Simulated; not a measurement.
# K2Re2, r2SCAN: a self-consistent calculation at fixed positions

Program: an electronic-structure code (development build), plane waves with its own PAW datasets. The cell is a known structure type with other elements put in, at an estimated volume. It was generated, and needn't be a real material.

## Input

Lengths are in Å, energies in eV and positions fractional. Keys for the starting density, mixing and convergence are left out.

```yaml
crystal:
  lattice:
    - [0.0, 5.07426923, 0.0]
    - [5.07426923, 0.0, 0.0]
    - [2.53713511, 2.53713511, -6.39054042]
  atoms:
    - { symbol: K, position: [0.5, 0.5, 0.0] }
    - { symbol: K, position: [0.25, 0.75, 0.5] }
    - { symbol: Re, position: [0.0, 0.0, 0.0] }
    - { symbol: Re, position: [0.75, 0.25, 0.5] }
kpoints:
  mp_grid: { grid: [4, 4, 3], shift: [0.0, 0.0, 0.0] }
magnetization:
  spin_polarized: false
scf:
  occupations: { method: tetrahedron }
  lower_state_search: "off"
hamiltonian:
  pseudopotentials: { kind: paw }
  xc: r2scan
basis:
  ecutwfc: 500
```

## Result

- Free energy: -24831.1007 eV per cell, -6207.7752 eV per atom (its zero depends on the PAW datasets)
- Valence electrons: 48
- k-points at the start of the run: 17
- Spin: not polarised

Electrons near each atom are the smooth valence density's integral over a sphere (radii in Å: K 1.40, Re 1.40). The spheres may overlap, only waves up to 11 Å⁻¹ are summed, and the values aren't ionic charges.

| Atom | Electrons |
|---|---|
| K 1 | 7.83 |
| K 2 | 7.83 |
| Re 3 | 13.00 |
| Re 4 | 13.00 |

Long-wave Fourier components of the smooth valence density, as its integral over the cell times exp(-iG·r), in electrons:

| h k l | d, Å | Re | Im |
|---|---|---|---|
| 0 1 0 | 4.716 | 4.82 | -4.82 |
| 0 1 1 | 4.716 | 4.82 | 4.82 |
| 1 0 0 | 4.716 | 4.82 | 4.82 |
| 1 0 1 | 4.716 | 4.82 | -4.82 |
| 0 1 2 | 3.263 | 3.31 | -3.31 |
| 1 0 2 | 3.263 | 3.31 | 3.31 |
| 0 1 -1 | 3.263 | 3.31 | 3.31 |
| 1 0 -1 | 3.263 | 3.31 | -3.31 |
| 0 0 2 | 3.195 | 28.2 | 0.00 |
| 1 1 0 | 3.129 | 27.5 | 0.00 |
| 1 1 2 | 3.129 | 27.5 | 0.00 |
| 1 -1 1 | 3.129 | 27.5 | 0.00 |
| 1 -1 -1 | 3.129 | 27.5 | 0.00 |
| 0 2 1 | 2.537 | 21.5 | 0.00 |

This state isn't known to be the ground state.
